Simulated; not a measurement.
# KAuF6, r2SCAN: a self-consistent calculation at fixed positions

Program: an electronic-structure code (development build), plane waves with its own PAW datasets. The cell is strained, with displaced atoms. It was generated, and needn't be a real material.

## Input

Lengths are in Å, energies in eV and positions fractional. Keys for the starting density, mixing and convergence are left out.

```yaml
crystal:
  lattice:
    - [3.777825, 2.12793, 2.538098]
    - [-3.776396, 2.099144, 2.561447]
    - [-0.024214, -4.293664, 2.608868]
  atoms:
    - { symbol: K, position: [0.502929, 0.506903, 0.498966] }
    - { symbol: Au, position: [0.000695, 0.00058, 0.002151] }
    - { symbol: F, position: [0.279327, 0.274216, 0.956935] }
    - { symbol: F, position: [0.945424, 0.277268, 0.275266] }
    - { symbol: F, position: [0.275835, 0.953066, 0.27326] }
    - { symbol: F, position: [0.047201, 0.725685, 0.719863] }
    - { symbol: F, position: [0.724494, 0.733938, 0.057346] }
    - { symbol: F, position: [0.720264, 0.048553, 0.725954] }
kpoints:
  mp_grid: { grid: [4, 4, 4], shift: [0.5, 0.0, 0.0] }
magnetization:
  spin_polarized: false
scf:
  occupations: { method: fermi_dirac }
  lower_state_search: "off"
hamiltonian:
  pseudopotentials: { kind: paw }
  xc: r2scan
basis:
  ecutwfc: 500
```

## Result

- Free energy: -19560.1825 eV per cell, -2445.0228 eV per atom (its zero depends on the PAW datasets)
- Energy extrapolated to zero smearing: -19560.1825 eV per cell
- Valence electrons: 70
- k-points at the start of the run: 32
- Spin: not polarised

Electrons near each atom are the smooth valence density's integral over a sphere (radii in Å: K 1.40, Au 1.40, F 0.96). The spheres may overlap, only waves up to 11 Å⁻¹ are summed, and the values aren't ionic charges.

| Atom | Electrons |
|---|---|
| K 1 | 7.79 |
| Au 2 | 18.77 |
| F 3 | 6.73 |
| F 4 | 6.68 |
| F 5 | 6.71 |
| F 6 | 6.68 |
| F 7 | 6.74 |
| F 8 | 6.69 |

Long-wave Fourier components of the smooth valence density, as the integral over the cell of the density times exp(-iG·r), in electrons:

| h k l | d, Å | Re | Im |
|---|---|---|---|
| 0 0 1 | 4.970 | 16.4 | -0.82 |
| 0 1 0 | 4.953 | 16.9 | 0.24 |
| 1 0 0 | 4.947 | 16.0 | 0.35 |
| 1 -1 0 | 3.777 | 20.2 | 0.03 |
| 1 0 -1 | 3.730 | 19.8 | -0.15 |
| 0 1 -1 | 3.706 | 20.7 | -0.53 |
| 0 1 1 | 3.340 | 10.8 | -0.64 |
| 1 0 1 | 3.319 | 10.1 | -0.47 |
| 1 1 0 | 3.277 | 9.87 | 0.03 |
| 1 -1 -1 | 3.022 | 18.1 | 0.65 |
| 1 -1 1 | 2.993 | 18.1 | -0.34 |
| 1 1 -1 | 2.939 | 17.8 | 0.37 |
| 1 1 1 | 2.569 | -24.2 | 0.46 |
| 0 0 2 | 2.485 | 2.92 | -1.23 |

This state isn't known to be the ground state.
